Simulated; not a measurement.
# Ir3SbB2, PBE: a self-consistent calculation at fixed positions

Program: an electronic-structure code (development build), plane waves with its own PAW datasets. The cell is a known structure type with other elements put in, at an estimated volume. It was generated, and needn't be a real material.

## Input

Lengths are in Å, energies in eV and positions fractional. Keys for the starting density, mixing and convergence are left out.

```yaml
crystal:
  lattice:
    - [2.730041, 4.728566, 0.0]
    - [-2.730041, 4.728566, 0.0]
    - [0.0, 0.0, 3.074708]
  atoms:
    - { symbol: Ir, position: [0.5, 0.5, 0.5], spin: 1, spin_axis: [0.81754, 0.14676, 0.55686] }
    - { symbol: Ir, position: [0.5, 0.0, 0.5], spin: 1, spin_axis: [0.14321, 0.98967, 0.00669] }
    - { symbol: Ir, position: [0.0, 0.5, 0.5], spin: 1, spin_axis: [0.74135, -0.66386, -0.09846] }
    - { symbol: Sb, position: [0.0, 0.0, 0.0] }
    - { symbol: B, position: [0.3333, 0.3334, 0.0] }
    - { symbol: B, position: [0.6666, 0.6667, 0.0] }
kpoints:
  mp_grid: { grid: [4, 4, 6], shift: [0.0, 0.0, 0.0] }
magnetization:
  noncollinear: true
  spin_orbit: false
scf:
  occupations: { method: fermi_dirac, width: 0.0585 }
hamiltonian:
  pseudopotentials: { kind: paw }
  xc: pbe
basis:
  ecutwfc: 420
```

## Result

- Free energy: -42601.9254 eV per cell, -7100.3209 eV per atom (its zero depends on the PAW datasets)
- Energy extrapolated to zero smearing: -42601.9092 eV per cell
- Valence electrons: 72
- k-points at the start of the run: 64
- Spin: spinor wavefunctions, with every site's spin moment under 0.01 μB

Electrons near each atom are the smooth valence density's integral over a sphere (radii in Å: Ir 1.40, Sb 1.40, B 1.15). The spheres may overlap, only waves up to 11 Å⁻¹ are summed, and the values aren't ionic charges.

| Atom | Electrons |
|---|---|
| Ir 1 | 16.33 |
| Ir 2 | 16.33 |
| Ir 3 | 16.33 |
| Sb 4 | 12.93 |
| B 5 | 3.22 |
| B 6 | 3.22 |

Long-wave Fourier components of the smooth valence density, as its integral over the cell times exp(-iG·r), in electrons:

| h k l | d, Å | Re | Im |
|---|---|---|---|
| 0 1 0 | 4.729 | -3.97 | 0.00 |
| 1 0 0 | 4.729 | -3.97 | 0.00 |
| 1 1 0 | 4.729 | -3.97 | 0.00 |
| 0 0 1 | 3.075 | -18.8 | 0.00 |
| 1 -1 0 | 2.730 | 1.31 | 0.00 |
| 1 2 0 | 2.730 | 1.31 | 0.00 |
| 2 1 0 | 2.730 | 1.31 | 0.00 |
| 0 1 1 | 2.578 | 15.0 | 0.00 |
| 0 1 -1 | 2.578 | 15.0 | 0.00 |
| 1 0 1 | 2.578 | 15.0 | 0.00 |
| 1 0 -1 | 2.578 | 15.0 | 0.00 |
| 1 1 1 | 2.578 | 15.0 | 0.00 |
| 1 1 -1 | 2.578 | 15.0 | 0.00 |
| 0 2 0 | 2.364 | 28.6 | 0.00 |

This state isn't known to be the ground state.
